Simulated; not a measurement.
# BaTiO3, a composed functional: a self-consistent calculation at fixed positions

Program: an electronic-structure code (development build), plane waves with its own PAW datasets. The cell matches entry 9014627 of the Crystallography Open Database, at 1.016 times its volume per atom.

## Input

Lengths are in Å, energies in eV and positions fractional. Keys for the starting density, mixing and convergence are left out.

```yaml
crystal:
  lattice:
    - [-4.00104034, 0.0, 0.0]
    - [0.0, -2.85006027, 2.85981007]
    - [0.0, 2.85006027, 2.85981007]
  atoms:
    - { symbol: Ba, position: [0.0, 0.0, 0.0] }
    - { symbol: Ti, position: [0.5, 0.5143, 0.5143], spin: 1.0 }
    - { symbol: O, position: [0.0, 0.489, 0.489] }
    - { symbol: O, position: [0.5, 0.99223, 0.50443] }
    - { symbol: O, position: [0.5, 0.50443, 0.99223] }
kpoints:
  mp_grid: { grid: [3, 3, 3], shift: [0, 0, 0] }
magnetization:
  spin_polarized: true
scf:
  occupations: { method: fermi_dirac, width: 0.0128 }
hamiltonian:
  pseudopotentials: { kind: paw }
  xc:
    exchange: pbe
    correlation: pbe
    exx: { coeff: 0.437, omega: 0.215 }
basis:
  ecutwfc: 420
```

## Result

The hybrid ran on the mesh above. Its free energy and density were then corrected to a 5×5×5 mesh, by adding the change that a PBE run showed between the two meshes.

- Free energy: -10166.6412 eV per cell, -2033.3282 eV per atom (its zero depends on the PAW datasets)
- Valence electrons: 40
- k-points at the start of the run: 8
- Spin: collinear, with every site's spin moment under 0.01 μB

Electrons near each atom are the smooth valence density's integral over a sphere (radii in Å: Ba 1.40, Ti 1.40, O 0.95). The spheres may overlap, only waves up to 11 Å⁻¹ are summed, and the values aren't ionic charges.

| Atom | Electrons |
|---|---|
| Ba 1 | 7.41 |
| Ti 2 | 11.49 |
| O 3 | 5.77 |
| O 4 | 5.77 |
| O 5 | 5.77 |

Long-wave Fourier components of the smooth valence density, as its integral over the cell times exp(-iG·r), in electrons:

| h k l | d, Å | Re | Im |
|---|---|---|---|
| 0 0 1 | 4.037 | -8.41 | 0.82 |
| 0 1 0 | 4.037 | -8.41 | 0.82 |
| 1 0 0 | 4.001 | -8.44 | 0.00 |
| 0 1 1 | 2.860 | 5.28 | -0.82 |
| 0 1 -1 | 2.850 | 5.43 | 0.00 |
| 1 0 1 | 2.842 | 5.36 | -1.27 |
| 1 0 -1 | 2.842 | 5.36 | 1.27 |
| 1 1 0 | 2.842 | 5.36 | -1.27 |
| 1 -1 0 | 2.842 | 5.36 | 1.27 |
| 1 1 1 | 2.327 | 7.38 | 1.70 |
| 1 -1 -1 | 2.327 | 7.38 | -1.70 |
| 1 1 -1 | 2.321 | 7.27 | 0.00 |
| 1 -1 1 | 2.321 | 7.27 | 0.00 |
| 0 0 2 | 2.019 | 14.9 | -0.27 |

This state isn't known to be the ground state.
